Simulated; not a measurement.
# SnO, PBE: a self-consistent calculation at fixed positions

Program: an electronic-structure code (development build), plane waves with its own PAW datasets. The system is an isolated atom, molecule or cluster in a periodic box.

## Input

Lengths are in Å, energies in eV and positions fractional. Keys for the starting density, mixing and convergence are left out.

```yaml
crystal:
  lattice:
    - [9.604849, 0.0, 0.0]
    - [0.0, 10.561546, 0.0]
    - [0.0, 0.0, 9.83193]
  atoms:
    - { symbol: Sn, position: [0.911251, 0.36757, 0.646863] }
    - { symbol: O, position: [0.815323, 0.188503, 0.511615] }
kpoints:
  mp_grid: { grid: [1, 1, 1], shift: [0.0, 0.0, 0.0] }
magnetization:
  spin_polarized: false
scf:
  occupations: { method: fermi_dirac }
  lower_state_search: "off"
hamiltonian:
  pseudopotentials: { kind: paw }
  xc: pbe
basis:
  ecutwfc: 420
```

## Result

- Free energy: -6586.4889 eV per cell, -3293.2444 eV per atom (its zero depends on the PAW datasets)
- Energy extrapolated to zero smearing: -6586.4856 eV per cell
- Valence electrons: 20
- k-points at the start of the run: 1
- Spin: not polarised

Electrons near each atom are the smooth valence density's integral over a sphere (radii in Å: Sn 1.40, O 0.95). The spheres may overlap, only waves up to 11 Å⁻¹ are summed, and the values aren't ionic charges.

| Atom | Electrons |
|---|---|
| Sn 1 | 11.86 |
| O 2 | 5.23 |

Long-wave Fourier components of the smooth valence density, as its integral over the cell times exp(-iG·r), in electrons:

| h k l | d, Å | Re | Im |
|---|---|---|---|
| 0 1 0 | 10.562 | -6.24 | -15.3 |
| 0 0 1 | 9.832 | -13.9 | 10.6 |
| 1 0 0 | 9.605 | 13.3 | 12.4 |
| 0 1 1 | 7.196 | 10.1 | 4.68 |
| 0 1 -1 | 7.196 | -4.89 | 17.3 |
| 1 1 0 | 7.106 | 3.87 | -12.0 |
| 1 -1 0 | 7.106 | -15.9 | 7.58 |
| 1 0 1 | 6.870 | -14.0 | -1.03 |
| 1 0 -1 | 6.870 | -3.06 | -17.6 |
| 1 1 1 | 5.759 | 4.34 | 5.69 |
| 1 1 -1 | 5.759 | -13.5 | 8.20 |
| 1 -1 1 | 5.759 | 7.92 | -15.1 |
| 1 -1 -1 | 5.759 | 13.5 | 3.11 |
| 0 2 0 | 5.281 | -5.10 | 7.09 |

This state isn't known to be the ground state.
